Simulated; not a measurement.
# Fe2Ti2O8, PBE +U: a self-consistent calculation at fixed positions

Program: an electronic-structure code (development build), plane waves with its own PAW datasets. The cell is a known structure type with other elements put in, at an estimated volume. It was generated, and needn't be a real material.

## Input

Lengths are in Å, energies in eV and positions fractional. Keys for the starting density, mixing and convergence are left out.

```yaml
crystal:
  lattice:
    - [4.99777569, 0.0, 0.0]
    - [0.0, 5.61348759, 0.0]
    - [-0.00486608, 0.0, 4.64236476]
  atoms:
    - { symbol: Fe, position: [0.25, 0.6687, 0.5] }
    - { symbol: Fe, position: [0.75, 0.3313, 0.5] }
    - { symbol: Ti, position: [0.25, 0.1824, 0.0] }
    - { symbol: Ti, position: [0.75, 0.8176, 0.0] }
    - { symbol: O, position: [0.919, 0.116, 0.767] }
    - { symbol: O, position: [0.581, 0.116, 0.233] }
    - { symbol: O, position: [0.081, 0.884, 0.233] }
    - { symbol: O, position: [0.419, 0.884, 0.767] }
    - { symbol: O, position: [0.418, 0.384, 0.738] }
    - { symbol: O, position: [0.082, 0.384, 0.262] }
    - { symbol: O, position: [0.582, 0.616, 0.262] }
    - { symbol: O, position: [0.918, 0.616, 0.738] }
kpoints:
  mp_grid: { grid: [4, 3, 4], shift: [0.5, 0.0, 0.5] }
magnetization:
  spin_polarized: true
scf:
  occupations: { method: fermi_dirac }
hamiltonian:
  pseudopotentials: { kind: paw }
  xc: pbe
  hubbard:
    projectors: all-electron-ortho-atomic
    sites:
      - { species: Fe, l: d, u_eff: 1.62 }
      - { species: Ti, l: d, u_eff: 4.9 }
basis:
  ecutwfc: 420
```

## Result

- Free energy: -18493.3863 eV per cell, -1541.1155 eV per atom (its zero depends on the PAW datasets)
- Energy extrapolated to zero smearing: -18493.3180 eV per cell
- Valence electrons: 104
- k-points at the start of the run: 16
- Spin: collinear
- Total spin moment of the cell: about 8.0 μB

Electrons near each atom are the smooth valence density's integral over a sphere (radii in Å: Fe 1.40, Ti 1.40, O 0.95). The spheres may overlap, only waves up to 11 Å⁻¹ are summed, and the values aren't ionic charges. The spin moments are the program's own, from other spheres that don't overlap.

| Atom | Electrons | Spin moment, μB |
|---|---|---|
| Fe 1 | 15.82 | 3.33 |
| Fe 2 | 15.82 | 3.33 |
| Ti 3 | 11.62 | 0.10 |
| Ti 4 | 11.62 | 0.10 |
| O 5 | 5.66 | 0.06 |
| O 6 | 5.66 | 0.06 |
| O 7 | 5.66 | 0.06 |
| O 8 | 5.66 | 0.06 |
| O 9 | 5.68 | 0.02 |
| O 10 | 5.68 | 0.02 |
| O 11 | 5.68 | 0.02 |
| O 12 | 5.68 | 0.02 |

Long-wave Fourier components of the smooth valence density, as its integral over the cell times exp(-iG·r), in electrons:

| h k l | d, Å | Re | Im |
|---|---|---|---|
| 0 1 0 | 5.614 | -5.54 | 0.00 |
| 0 0 1 | 4.642 | -7.73 | 0.00 |
| 1 1 0 | 3.733 | 6.56 | 0.00 |
| 1 -1 0 | 3.733 | -6.56 | 0.00 |
| 0 1 1 | 3.578 | 21.0 | 0.00 |
| 0 1 -1 | 3.578 | 21.0 | 0.00 |
| 1 1 -1 | 2.910 | -30.5 | 0.00 |
| 1 -1 -1 | 2.910 | 30.5 | 0.00 |
| 1 1 1 | 2.908 | -30.5 | 0.00 |
| 1 -1 1 | 2.908 | 30.5 | 0.00 |
| 0 2 0 | 2.807 | -16.3 | 0.00 |
| 2 0 0 | 2.499 | -15.9 | 0.00 |
| 1 2 0 | 2.447 | -10.9 | 0.00 |
| 1 -2 0 | 2.447 | 10.9 | 0.00 |

This state isn't known to be the ground state.
